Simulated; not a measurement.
# Ta8V16, a composed functional: a self-consistent calculation at fixed positions

Program: an electronic-structure code (development build), plane waves with its own PAW datasets. The cell is disordered. It was generated, and needn't be a real material.

## Input

Lengths are in Å, energies in eV and positions fractional. Keys for the starting density, mixing and convergence are left out.

```yaml
crystal:
  lattice:
    - [7.561435, 0.509694, -1.020709]
    - [1.557674, 6.854485, -0.0699]
    - [0.300813, 0.181328, 7.166294]
  atoms:
    - { symbol: Ta, position: [0.35517, 0.531109, 0.67907] }
    - { symbol: Ta, position: [0.24423, 0.210558, 0.686321] }
    - { symbol: Ta, position: [0.1014, 0.79076, 0.228488] }
    - { symbol: Ta, position: [0.114626, 0.033168, 0.945456] }
    - { symbol: Ta, position: [0.798776, 0.669248, 0.529496] }
    - { symbol: Ta, position: [0.111612, 0.501668, 0.997272] }
    - { symbol: Ta, position: [0.450643, 0.641092, 0.35886] }
    - { symbol: Ta, position: [0.495065, 0.483745, 0.031069] }
    - { symbol: V, position: [0.525193, 0.960197, 0.581502] }
    - { symbol: V, position: [0.22977, 0.886394, 0.545575] }
    - { symbol: V, position: [0.110819, 0.483334, 0.429513] }
    - { symbol: V, position: [0.684558, 0.365664, 0.562626] }
    - { symbol: V, position: [0.822666, 0.896892, 0.985488] }
    - { symbol: V, position: [0.37433, 0.182014, 0.03861] }
    - { symbol: V, position: [0.421257, 0.286269, 0.372527] }
    - { symbol: V, position: [0.81861, 0.246421, 0.057563] }
    - { symbol: V, position: [0.185253, 0.12255, 0.27885] }
    - { symbol: V, position: [0.028741, 0.778167, 0.742539] }
    - { symbol: V, position: [0.59711, 0.18268, 0.815087] }
    - { symbol: V, position: [0.516925, 0.846306, 0.937337] }
    - { symbol: V, position: [0.892282, 0.989887, 0.457033] }
    - { symbol: V, position: [0.616702, 0.971035, 0.263025] }
    - { symbol: V, position: [0.74164, 0.623457, 0.184381] }
    - { symbol: V, position: [0.759551, 0.549784, 0.85511] }
kpoints:
  mp_grid: { grid: [3, 3, 3], shift: [0.0, 0.0, 0.5] }
magnetization:
  spin_polarized: false
scf:
  occupations: { method: fermi_dirac }
  lower_state_search: "off"
hamiltonian:
  pseudopotentials: { kind: paw }
  xc: { exchange: { slater: 0.21, rpbe: 0.79 }, correlation: lda }
basis:
  ecutwfc: 420
```

## Result

- Free energy: -126419.2811 eV per cell, -5267.4700 eV per atom (its zero depends on the PAW datasets)
- Energy extrapolated to zero smearing: -126418.7865 eV per cell
- Valence electrons: 312
- k-points at the start of the run: 14
- Spin: not polarised

Electrons near each atom are the smooth valence density's integral over a sphere (radii in Å: Ta 1.40, V 1.40). The spheres may overlap, only waves up to 11 Å⁻¹ are summed, and the values aren't ionic charges.

| Atom | Electrons |
|---|---|
| Ta 1 | 11.75 |
| Ta 2 | 11.69 |
| Ta 3 | 11.79 |
| Ta 4 | 11.68 |
| Ta 5 | 11.77 |
| Ta 6 | 11.40 |
| Ta 7 | 11.78 |
| Ta 8 | 11.79 |
| V 9 | 12.70 |
| V 10 | 12.98 |
| V 11 | 12.62 |
| V 12 | 12.51 |
| V 13 | 12.75 |
| V 14 | 13.05 |
| V 15 | 12.74 |
| V 16 | 12.51 |
| V 17 | 12.57 |
| V 18 | 12.81 |
| V 19 | 12.80 |
| V 20 | 12.57 |
| V 21 | 12.44 |
| V 22 | 12.65 |
| V 23 | 12.75 |
| V 24 | 12.68 |

Long-wave Fourier components of the smooth valence density, as its integral over the cell times exp(-iG·r), in electrons:

| h k l | d, Å | Re | Im |
|---|---|---|---|
| 1 0 0 | 7.291 | -18.2 | -0.15 |
| 0 0 1 | 7.136 | 2.45 | -2.17 |
| 0 1 0 | 6.728 | 9.08 | 8.16 |
| 1 1 0 | 5.859 | -11.8 | 15.5 |
| 1 0 -1 | 5.380 | 4.95 | 19.1 |
| 0 1 1 | 5.028 | 1.96 | -12.5 |
| 1 0 1 | 4.860 | -0.54 | 14.3 |
| 0 1 -1 | 4.773 | 1.05 | -5.78 |
| 1 1 -1 | 4.611 | 0.07 | -10.8 |
| 1 1 1 | 4.451 | -8.77 | -0.61 |
| 1 -1 0 | 4.357 | 21.6 | -28.1 |
| 1 -1 -1 | 3.885 | -8.06 | 13.8 |
| 2 1 0 | 3.682 | 17.0 | 6.68 |
| 2 0 0 | 3.646 | -10.0 | -17.4 |

This state isn't known to be the ground state.
